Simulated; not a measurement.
# HoPt3, PBE: a self-consistent calculation at fixed positions

Program: an electronic-structure code (development build), plane waves with its own PAW datasets. The cell is a known structure type with other elements put in, then strained and with its atoms displaced. It was generated, and needn't be a real material.

## Input

Lengths are in Å, energies in eV and positions fractional. Keys for the starting density, mixing and convergence are left out.

```yaml
crystal:
  lattice:
    - [4.002659, -0.011012, 0.01004]
    - [-0.011012, 4.106214, -0.065702]
    - [0.01004, -0.065702, 4.13563]
  atoms:
    - { symbol: Ho, position: [0.970053, 0.006108, 0.986392] }
    - { symbol: Pt, position: [0.025043, 0.516532, 0.610726] }
    - { symbol: Pt, position: [0.521564, 0.988533, 0.518291] }
    - { symbol: Pt, position: [0.447585, 0.558737, 0.028865] }
kpoints:
  mp_grid: { grid: [5, 5, 4], shift: [0.0, 0.0, 0.0] }
magnetization:
  spin_polarized: false
scf:
  occupations: { method: fermi_dirac }
  lower_state_search: "off"
hamiltonian:
  pseudopotentials: { kind: paw }
  xc: pbe
basis:
  ecutwfc: 420
```

## Result

- Free energy: -48887.4237 eV per cell, -12221.8559 eV per atom (its zero depends on the PAW datasets)
- Energy extrapolated to zero smearing: -48887.0564 eV per cell
- Valence electrons: 75
- k-points at the start of the run: 51
- Spin: not polarised

Electrons near each atom are the smooth valence density's integral over a sphere (radii in Å: Ho 1.40, Pt 1.40). The spheres may overlap, only waves up to 11 Å⁻¹ are summed, and the values aren't ionic charges.

| Atom | Electrons |
|---|---|
| Ho 1 | 19.44 |
| Pt 2 | 17.22 |
| Pt 3 | 17.07 |
| Pt 4 | 17.19 |

Long-wave Fourier components of the smooth valence density, as its integral over the cell times exp(-iG·r), in electrons:

| h k l | d, Å | Re | Im |
|---|---|---|---|
| 0 0 1 | 4.134 | 5.62 | 9.27 |
| 0 1 0 | 4.105 | 3.58 | 6.69 |
| 1 0 0 | 4.003 | 3.02 | -1.61 |
| 0 1 -1 | 2.960 | 1.17 | 4.35 |
| 1 0 1 | 2.882 | 5.62 | 7.33 |
| 1 -1 0 | 2.873 | 0.18 | 12.4 |
| 1 0 -1 | 2.869 | 5.52 | -9.35 |
| 0 1 1 | 2.867 | 1.10 | -0.92 |
| 1 1 0 | 2.858 | 2.96 | 4.91 |
| 1 -1 1 | 2.388 | 32.0 | -0.77 |
| 1 1 -1 | 2.372 | 35.2 | 5.81 |
| 1 -1 -1 | 2.331 | 30.6 | 11.9 |
| 1 1 1 | 2.331 | 31.2 | -7.30 |
| 0 0 2 | 2.067 | 23.6 | -8.91 |

This state isn't known to be the ground state.
